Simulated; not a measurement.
# V3F9K3, r2SCAN: a self-consistent calculation at fixed positions

Program: an electronic-structure code (development build), plane waves with its own PAW datasets. The cell is a slab in vacuum. It was generated, and needn't be a real material.

## Input

Lengths are in Å, energies in eV and positions fractional. Keys for the starting density, mixing and convergence are left out.

```yaml
crystal:
  lattice:
    - [5.845253, 0.0, 0.0]
    - [-0.01779, -4.091744, 0.0]
    - [0.0, 0.0, 24.28910111]
  atoms:
    - { symbol: V, position: [0.639617, 0.536921, 0.35882158] }
    - { symbol: V, position: [0.12418, 0.5282, 0.46558957] }
    - { symbol: V, position: [0.63175, 0.542138, 0.58461714] }
    - { symbol: F, position: [0.377, 0.481162, 0.41495633] }
    - { symbol: F, position: [0.897731, 0.483446, 0.52945683] }
    - { symbol: F, position: [0.394991, 0.484093, 0.64614017] }
    - { symbol: F, position: [0.868504, 0.520118, 0.41773862] }
    - { symbol: F, position: [0.359602, 0.486491, 0.5328223] }
    - { symbol: F, position: [0.896539, 0.506341, 0.6500488] }
    - { symbol: F, position: [0.645548, 0.99786, 0.36431292] }
    - { symbol: F, position: [0.105159, 0.106708, 0.47425787] }
    - { symbol: F, position: [0.639968, 0.973288, 0.59643527] }
    - { symbol: K, position: [0.102534, 0.986408, 0.3499512] }
    - { symbol: K, position: [0.61965, 0.023477, 0.46595439] }
    - { symbol: K, position: [0.140736, 0.071941, 0.58915574] }
kpoints:
  mp_grid: { grid: [3, 5, 1], shift: [0.0, 0.5, 0.0] }
magnetization:
  spin_polarized: false
scf:
  occupations: { method: fermi_dirac }
  lower_state_search: "off"
hamiltonian:
  pseudopotentials: { kind: paw }
  xc: r2scan
efield:
  axis: 3
  dipole_correction: true
basis:
  ecutwfc: 500
```

## Result

- Free energy: -20672.7510 eV per cell, -1378.1834 eV per atom (its zero depends on the PAW datasets)
- Energy extrapolated to zero smearing: -20672.3734 eV per cell
- Valence electrons: 129
- k-points at the start of the run: 8
- Spin: not polarised

Electrons near each atom are the smooth valence density's integral over a sphere (radii in Å: V 1.40, F 0.96, K 1.40). The spheres may overlap, only waves up to 11 Å⁻¹ are summed, and the values aren't ionic charges.

| Atom | Electrons |
|---|---|
| V 1 | 12.34 |
| V 2 | 13.14 |
| V 3 | 12.40 |
| F 4 | 6.78 |
| F 5 | 6.76 |
| F 6 | 6.64 |
| F 7 | 6.81 |
| F 8 | 6.75 |
| F 9 | 6.62 |
| F 10 | 6.78 |
| F 11 | 6.82 |
| F 12 | 6.75 |
| K 13 | 7.84 |
| K 14 | 7.87 |
| K 15 | 7.85 |

Long-wave Fourier components of the smooth valence density, as its integral over the cell times exp(-iG·r), in electrons:

| h k l | d, Å | Re | Im |
|---|---|---|---|
| 0 0 1 | 24.289 | -104 | -5.95 |
| 0 0 2 | 12.145 | 47.2 | 6.51 |
| 0 0 3 | 8.096 | 6.55 | -1.94 |
| 0 0 4 | 6.072 | -29.3 | -2.58 |
| 1 0 0 | 5.845 | -3.63 | 9.22 |
| 1 0 1 | 5.683 | 3.32 | -5.68 |
| 1 0 -1 | 5.683 | -1.08 | -4.12 |
| 1 0 2 | 5.267 | 4.17 | -2.24 |
| 1 0 -2 | 5.267 | 6.25 | -8.18 |
| 0 0 5 | 4.858 | 19.8 | 2.08 |
| 1 0 3 | 4.739 | -16.3 | 7.97 |
| 1 0 -3 | 4.739 | -8.23 | 21.3 |
| 1 0 4 | 4.211 | 26.6 | -7.55 |
| 1 0 -4 | 4.211 | 6.21 | -28.2 |

This state isn't known to be the ground state.
